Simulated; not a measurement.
# Ca16S15, r2SCAN: a self-consistent calculation at fixed positions

Program: an electronic-structure code (development build), plane waves with its own PAW datasets. The cell is a crystal's, with a point defect. It was generated, and needn't be a real material.

## Input

Lengths are in Å, energies in eV and positions fractional. Keys for the starting density, mixing and convergence are left out.

```yaml
crystal:
  lattice:
    - [-5.75540407, 5.75540407, 5.75540407]
    - [5.75540407, -5.75540407, 5.75540407]
    - [5.75540407, 5.75540407, -5.75540407]
  atoms:
    - { symbol: Ca, position: [0.0, 0.0, 0.0], spin: 0.1667 }
    - { symbol: Ca, position: [0.0, 0.25, 0.75], spin: 0.1667 }
    - { symbol: Ca, position: [0.0, 0.5, 0.5] }
    - { symbol: Ca, position: [0.0, 0.75, 0.25] }
    - { symbol: Ca, position: [0.25, 0.0, 0.75], spin: 0.1667 }
    - { symbol: Ca, position: [0.25, 0.25, 0.5] }
    - { symbol: Ca, position: [0.25, 0.5, 0.25], spin: 0.1667 }
    - { symbol: Ca, position: [0.25, 0.75, 0.0] }
    - { symbol: Ca, position: [0.5, 0.0, 0.5] }
    - { symbol: Ca, position: [0.5, 0.25, 0.25], spin: 0.1667 }
    - { symbol: Ca, position: [0.5, 0.5, 0.0], spin: 0.1667 }
    - { symbol: Ca, position: [0.5, 0.75, 0.75] }
    - { symbol: Ca, position: [0.75, 0.0, 0.25] }
    - { symbol: Ca, position: [0.75, 0.25, 0.0] }
    - { symbol: Ca, position: [0.75, 0.5, 0.75] }
    - { symbol: Ca, position: [0.75, 0.75, 0.5] }
    - { symbol: S, position: [0.5, 0.5, 0.5] }
    - { symbol: S, position: [0.5, 0.75, 0.25] }
    - { symbol: S, position: [0.5, 0.0, 0.0] }
    - { symbol: S, position: [0.5, 0.25, 0.75] }
    - { symbol: S, position: [0.75, 0.5, 0.25] }
    - { symbol: S, position: [0.75, 0.75, 0.0] }
    - { symbol: S, position: [0.75, 0.0, 0.75] }
    - { symbol: S, position: [0.75, 0.25, 0.5] }
    - { symbol: S, position: [0.0, 0.5, 0.0] }
    - { symbol: S, position: [0.0, 0.75, 0.75] }
    - { symbol: S, position: [0.0, 0.0, 0.5] }
    - { symbol: S, position: [0.0, 0.25, 0.25] }
    - { symbol: S, position: [0.25, 0.5, 0.75] }
    - { symbol: S, position: [0.25, 0.75, 0.5] }
    - { symbol: S, position: [0.25, 0.0, 0.25] }
kpoints:
  mp_grid: { grid: [3, 3, 3], shift: [0.5, 0.5, 0.5] }
magnetization:
  spin_polarized: true
scf:
  occupations: { method: fermi_dirac }
hamiltonian:
  pseudopotentials: { kind: paw }
  xc: r2scan
basis:
  ecutwfc: 500
total_charge: 1
```

## Result

- Free energy: -42814.7488 eV per cell, -1381.1209 eV per atom (its zero depends on the PAW datasets)
- Energy extrapolated to zero smearing: -42814.7477 eV per cell
- Valence electrons: 249
- k-points at the start of the run: 4
- Spin: collinear

Electrons near each atom are the smooth valence density's integral over a sphere (radii in Å: Ca 1.40, S 1.32). The spheres may overlap, only waves up to 11 Å⁻¹ are summed, and the values aren't ionic charges. The spin moments are the program's own, from other spheres that don't overlap.

| Atom | Electrons | Spin moment, μB |
|---|---|---|
| Ca 1 | 8.37 | 0.02 |
| Ca 2 | 8.37 | 0.02 |
| Ca 3 | 8.39 | 0.00 |
| Ca 4 | 8.39 | 0.00 |
| Ca 5 | 8.37 | 0.02 |
| Ca 6 | 8.39 | 0.00 |
| Ca 7 | 8.37 | 0.02 |
| Ca 8 | 8.39 | 0.00 |
| Ca 9 | 8.39 | 0.00 |
| Ca 10 | 8.37 | 0.02 |
| Ca 11 | 8.37 | 0.02 |
| Ca 12 | 8.39 | 0.00 |
| Ca 13 | 8.39 | 0.00 |
| Ca 14 | 8.39 | 0.00 |
| Ca 15 | 8.39 | 0.00 |
| Ca 16 | 8.39 | 0.00 |
| S 17 | 5.39 | 0.01 |
| S 18 | 5.39 | 0.01 |
| S 19 | 5.39 | 0.01 |
| S 20 | 5.39 | 0.01 |
| S 21 | 5.39 | 0.01 |
| S 22 | 5.39 | 0.00 |
| S 23 | 5.39 | 0.01 |
| S 24 | 5.39 | 0.00 |
| S 25 | 5.39 | 0.01 |
| S 26 | 5.39 | 0.01 |
| S 27 | 5.39 | 0.01 |
| S 28 | 5.39 | 0.01 |
| S 29 | 5.39 | 0.01 |
| S 30 | 5.39 | 0.00 |
| S 31 | 5.39 | 0.01 |

Long-wave Fourier components of the smooth valence density, as its integral over the cell times exp(-iG·r), in electrons:

| h k l | d, Å | Re | Im |
|---|---|---|---|
| 0 0 1 | 8.139 | -5.60 | 0.00 |
| 0 1 0 | 8.139 | 0.00 | 5.60 |
| 0 1 -1 | 8.139 | 0.00 | 5.60 |
| 1 0 0 | 8.139 | 0.00 | 5.60 |
| 1 0 -1 | 8.139 | 0.00 | 5.60 |
| 1 -1 0 | 8.139 | -5.60 | 0.00 |
| 1 1 -1 | 5.755 | 5.09 | 0.00 |
| 1 -1 1 | 5.755 | -5.09 | 0.00 |
| 1 -1 -1 | 5.755 | -5.09 | 0.00 |
| 2 -1 -1 | 4.699 | 0.00 | 4.54 |
| 0 1 1 | 4.699 | 0.00 | 4.54 |
| 0 1 -2 | 4.699 | 0.00 | 4.54 |
| 0 2 -1 | 4.699 | 4.54 | 0.00 |
| 1 0 1 | 4.699 | 0.00 | 4.54 |

This state isn't known to be the ground state.
